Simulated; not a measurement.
# Li2Ni2Cl6, a composed functional: a self-consistent calculation at fixed positions

Program: an electronic-structure code (development build), plane waves with its own PAW datasets. The cell is a known structure type with other elements put in, at an estimated volume. It was generated, and needn't be a real material.

## Input

Lengths are in Å, energies in eV and positions fractional. Keys for the starting density, mixing and convergence are left out.

```yaml
crystal:
  lattice:
    - [6.34017443, 0.0, 0.0]
    - [-3.17008672, 5.49075849, 0.0]
    - [-3.17008672, 1.8302525, 5.97271205]
  atoms:
    - { symbol: Li, position: [0.1449, 0.8551, 0.4347] }
    - { symbol: Li, position: [0.8551, 0.1449, 0.5653] }
    - { symbol: Ni, position: [0.3407, 0.6593, 0.0221], spin: 2.0 }
    - { symbol: Ni, position: [0.6593, 0.3407, 0.9779], spin: 2.0 }
    - { symbol: Cl, position: [0.449, 0.9328, 0.2331] }
    - { symbol: Cl, position: [0.0672, 0.2831, 0.2331] }
    - { symbol: Cl, position: [0.7169, 0.551, 0.2331] }
    - { symbol: Cl, position: [0.551, 0.0672, 0.7669] }
    - { symbol: Cl, position: [0.9328, 0.7169, 0.7669] }
    - { symbol: Cl, position: [0.2831, 0.449, 0.7669] }
kpoints:
  mp_grid: { grid: [4, 4, 3], shift: [0.5, 0.5, 0.0] }
magnetization:
  spin_polarized: true
scf:
  occupations: { method: fermi_dirac, width: 0.0664 }
hamiltonian:
  pseudopotentials: { kind: paw }
  xc:
    exchange: { pbe: { weight: 1.0, kappa: 1.204, mu: 0.1009 } }
    correlation: { pbe: 1.0 }
basis:
  ecutwfc: 420
```

## Result

- Free energy: -18314.0653 eV per cell, -1831.4065 eV per atom (its zero depends on the PAW datasets)
- Energy extrapolated to zero smearing: -18314.0651 eV per cell
- Valence electrons: 84
- k-points at the start of the run: 24
- Spin: collinear
- Total spin moment of the cell: about 4.0 μB

Electrons near each atom are the smooth valence density's integral over a sphere (radii in Å: Li 1.40, Ni 1.38, Cl 1.28). The spheres may overlap, only waves up to 11 Å⁻¹ are summed, and the values aren't ionic charges. The spin moments are the program's own, from other spheres that don't overlap.

| Atom | Electrons | Spin moment, μB |
|---|---|---|
| Li 1 | 2.44 | 0.01 |
| Li 2 | 2.44 | 0.01 |
| Ni 3 | 17.19 | 1.49 |
| Ni 4 | 17.19 | 1.49 |
| Cl 5 | 6.19 | 0.14 |
| Cl 6 | 6.19 | 0.14 |
| Cl 7 | 6.19 | 0.14 |
| Cl 8 | 6.19 | 0.14 |
| Cl 9 | 6.19 | 0.14 |
| Cl 10 | 6.19 | 0.14 |

Long-wave Fourier components of the smooth valence density, as its integral over the cell times exp(-iG·r), in electrons:

| h k l | d, Å | Re | Im |
|---|---|---|---|
| 0 0 1 | 5.973 | 31.9 | 0.00 |
| 1 0 0 | 5.250 | -17.2 | 0.00 |
| 1 -1 -1 | 5.250 | -17.2 | 0.00 |
| 0 1 0 | 5.250 | -17.2 | 0.00 |
| 0 1 1 | 4.681 | -17.0 | 0.00 |
| 1 0 -1 | 4.681 | -17.0 | 0.00 |
| 1 -1 0 | 4.681 | -17.0 | 0.00 |
| 1 -1 -2 | 3.471 | -20.0 | 0.00 |
| 1 0 1 | 3.471 | -20.0 | 0.00 |
| 0 1 -1 | 3.471 | -20.0 | 0.00 |
| 1 -2 -1 | 3.170 | 20.4 | 0.00 |
| 1 1 0 | 3.170 | 20.4 | 0.00 |
| 2 -1 -1 | 3.170 | 20.4 | 0.00 |
| 0 1 2 | 3.001 | -7.04 | 0.00 |

This state isn't known to be the ground state.
